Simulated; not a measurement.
# Ir2, PBEsol: a self-consistent calculation at fixed positions

Program: an electronic-structure code (development build), plane waves with its own PAW datasets. The cell is a known structure type with other elements put in, then strained and with its atoms displaced. It was generated, and needn't be a real material.

## Input

Lengths are in Å, energies in eV and positions fractional. Keys for the starting density, mixing and convergence are left out.

```yaml
crystal:
  lattice:
    - [1.380311, 2.393858, 0.009482]
    - [-1.37294, 2.389603, 0.002793]
    - [0.010562, 0.011191, 4.348862]
  atoms:
    - { symbol: Ir, position: [0.17056, 0.466277, 0.277053] }
    - { symbol: Ir, position: [0.549402, 0.715442, 0.726083] }
kpoints:
  mp_grid: { grid: [7, 7, 4], shift: [0.0, 0.5, 0.0] }
magnetization:
  spin_polarized: false
scf:
  occupations: { method: fermi_dirac }
  lower_state_search: "off"
hamiltonian:
  pseudopotentials: { kind: paw }
  xc: pbesol
basis:
  ecutwfc: 420
```

## Result

- Free energy: -23597.3985 eV per cell, -11798.6993 eV per atom (its zero depends on the PAW datasets)
- Energy extrapolated to zero smearing: -23597.3574 eV per cell
- Valence electrons: 34
- k-points at the start of the run: 99
- Spin: not polarised

Electrons near each atom are the smooth valence density's integral over a sphere (radii in Å: Ir 1.40). The spheres may overlap, only waves up to 11 Å⁻¹ are summed, and the values aren't ionic charges.

| Atom | Electrons |
|---|---|
| Ir 1 | 16.30 |
| Ir 2 | 16.30 |

Long-wave Fourier components of the smooth valence density, as its integral over the cell times exp(-iG·r), in electrons:

| h k l | d, Å | Re | Im |
|---|---|---|---|
| 0 0 1 | 4.349 | -4.14 | 0.04 |
| 1 1 0 | 2.392 | -5.62 | -1.79 |
| 1 0 0 | 2.389 | -3.56 | -4.31 |
| 0 1 0 | 2.383 | -8.95 | 5.75 |
| 0 0 2 | 2.174 | -12.4 | 0.24 |
| 1 1 1 | 2.100 | 11.4 | 3.53 |
| 1 0 1 | 2.100 | -6.80 | -8.06 |
| 0 1 -1 | 2.091 | 8.39 | -5.27 |
| 1 1 -1 | 2.091 | -9.81 | -3.24 |
| 0 1 1 | 2.088 | -5.90 | 3.87 |
| 1 0 -1 | 2.088 | 7.50 | 9.25 |
| 1 0 2 | 1.614 | 3.01 | 3.50 |
| 1 1 2 | 1.613 | 0.54 | 0.16 |
| 0 1 -2 | 1.607 | 2.64 | -1.62 |

This state isn't known to be the ground state.
